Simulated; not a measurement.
# VP, PBE: a self-consistent calculation at fixed positions

Program: an electronic-structure code (development build), plane waves with its own PAW datasets. The cell is a known structure type with other elements put in, at an estimated volume. It was generated, and needn't be a real material.

## Input

Lengths are in Å, energies in eV and positions fractional. Keys for the starting density, mixing and convergence are left out.

```yaml
crystal:
  lattice:
    - [0.0, 2.56641087, 2.56641087]
    - [2.56641087, 0.0, 2.56641087]
    - [2.56641087, 2.56641087, 0.0]
  atoms:
    - { symbol: V, position: [0.0, 0.0, 0.0], spin: 2.0 }
    - { symbol: P, position: [0.5, 0.5, 0.5] }
kpoints:
  mp_grid: { grid: [6, 6, 6], shift: [0.0, 0.0, 0.0] }
magnetization:
  spin_polarized: true
scf:
  occupations: { method: fermi_dirac, width: 0.0356 }
hamiltonian:
  pseudopotentials: { kind: paw }
  xc: pbe
basis:
  ecutwfc: 420
```

## Result

- Free energy: -3668.7631 eV per cell, -1834.3815 eV per atom (its zero depends on the PAW datasets)
- Energy extrapolated to zero smearing: -3668.7582 eV per cell
- Valence electrons: 18
- k-points at the start of the run: 16
- Spin: collinear
- Total spin moment of the cell: about 1.7 μB

Electrons near each atom are the smooth valence density's integral over a sphere (radii in Å: V 1.40, P 1.39). The spheres may overlap, only waves up to 11 Å⁻¹ are summed, and the values aren't ionic charges. The spin moments are the program's own, from other spheres that don't overlap.

| Atom | Electrons | Spin moment, μB |
|---|---|---|
| V 1 | 12.01 | 1.60 |
| P 2 | 4.62 | -0.13 |

Long-wave Fourier components of the smooth valence density, as the integral over the cell of the density times exp(-iG·r), in electrons:

| h k l | d, Å | Re | Im |
|---|---|---|---|
| 0 0 1 | 2.963 | 6.49 | 0.00 |
| 0 1 0 | 2.963 | 6.49 | 0.00 |
| 1 0 0 | 2.963 | 6.49 | 0.00 |
| 1 1 1 | 2.963 | 6.49 | 0.00 |
| 0 1 1 | 2.566 | 8.47 | 0.00 |
| 1 0 1 | 2.566 | 8.47 | 0.00 |
| 1 1 0 | 2.566 | 8.47 | 0.00 |
| 0 1 -1 | 1.815 | 5.16 | 0.00 |
| 1 0 -1 | 1.815 | 5.16 | 0.00 |
| 1 1 2 | 1.815 | 5.16 | 0.00 |
| 1 2 1 | 1.815 | 5.16 | 0.00 |
| 1 -1 0 | 1.815 | 5.16 | 0.00 |
| 2 1 1 | 1.815 | 5.16 | 0.00 |
| 0 1 2 | 1.548 | 4.18 | 0.00 |

This state isn't known to be the ground state.
